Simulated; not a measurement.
# Ag2NdIn, a composed functional: a self-consistent calculation at fixed positions

Program: an electronic-structure code (development build), plane waves with its own PAW datasets. The cell is a known structure type with other elements put in, at an estimated volume. It was generated, and needn't be a real material.

## Input

Lengths are in Å, energies in eV and positions fractional. Keys for the starting density, mixing and convergence are left out.

```yaml
crystal:
  lattice:
    - [0.0, 3.487487, 3.487487]
    - [3.487487, 0.0, 3.487487]
    - [3.487487, 3.487487, 0.0]
  atoms:
    - { symbol: Ag, position: [0.25, 0.25, 0.25] }
    - { symbol: Ag, position: [0.75, 0.75, 0.75] }
    - { symbol: Nd, position: [0.0, 0.0, 0.0] }
    - { symbol: In, position: [0.5, 0.5, 0.5] }
kpoints:
  mp_grid: { grid: [5, 5, 5], shift: [0.0, 0.0, 0.0] }
magnetization:
  spin_polarized: false
scf:
  occupations: { method: fermi_dirac }
  lower_state_search: standard
hamiltonian:
  pseudopotentials: { kind: paw }
  xc: { exchange: r2scan, correlation: pbe }
basis:
  ecutwfc: 500
```

## Result

- Free energy: -28161.2748 eV per cell, -7040.3187 eV per atom (its zero depends on the PAW datasets)
- Energy extrapolated to zero smearing: -28161.0771 eV per cell
- Valence electrons: 65
- k-points at the start of the run: 63 (the crystal's symmetry wasn't imposed)
- Spin: not polarised

Electrons near each atom are the smooth valence density's integral over a sphere (radii in Å: Ag 1.40, Nd 1.40, In 1.40). The spheres may overlap, only waves up to 11 Å⁻¹ are summed, and the values aren't ionic charges.

| Atom | Electrons |
|---|---|
| Ag 1 | 18.17 |
| Ag 2 | 18.17 |
| Nd 3 | 11.58 |
| In 4 | 11.49 |

Long-wave Fourier components of the smooth valence density, as its integral over the cell times exp(-iG·r), in electrons:

| h k l | d, Å | Re | Im |
|---|---|---|---|
| 0 0 1 | 4.027 | -0.58 | 0.00 |
| 0 1 0 | 4.027 | -0.58 | 0.00 |
| 1 0 0 | 4.027 | -0.58 | 0.00 |
| 1 1 1 | 4.027 | -0.58 | 0.00 |
| 0 1 1 | 3.487 | -11.6 | 0.00 |
| 1 0 1 | 3.487 | -11.6 | 0.00 |
| 1 1 0 | 3.487 | -11.6 | 0.00 |
| 1 2 1 | 2.466 | 32.4 | 0.00 |
| 2 1 1 | 2.466 | 32.4 | 0.00 |
| 0 1 -1 | 2.466 | 32.4 | 0.00 |
| 1 0 -1 | 2.466 | 32.4 | 0.00 |
| 1 1 2 | 2.466 | 32.4 | 0.00 |
| 1 -1 0 | 2.466 | 32.4 | 0.00 |
| 0 1 2 | 2.103 | -1.50 | 0.00 |

This state isn't known to be the ground state.
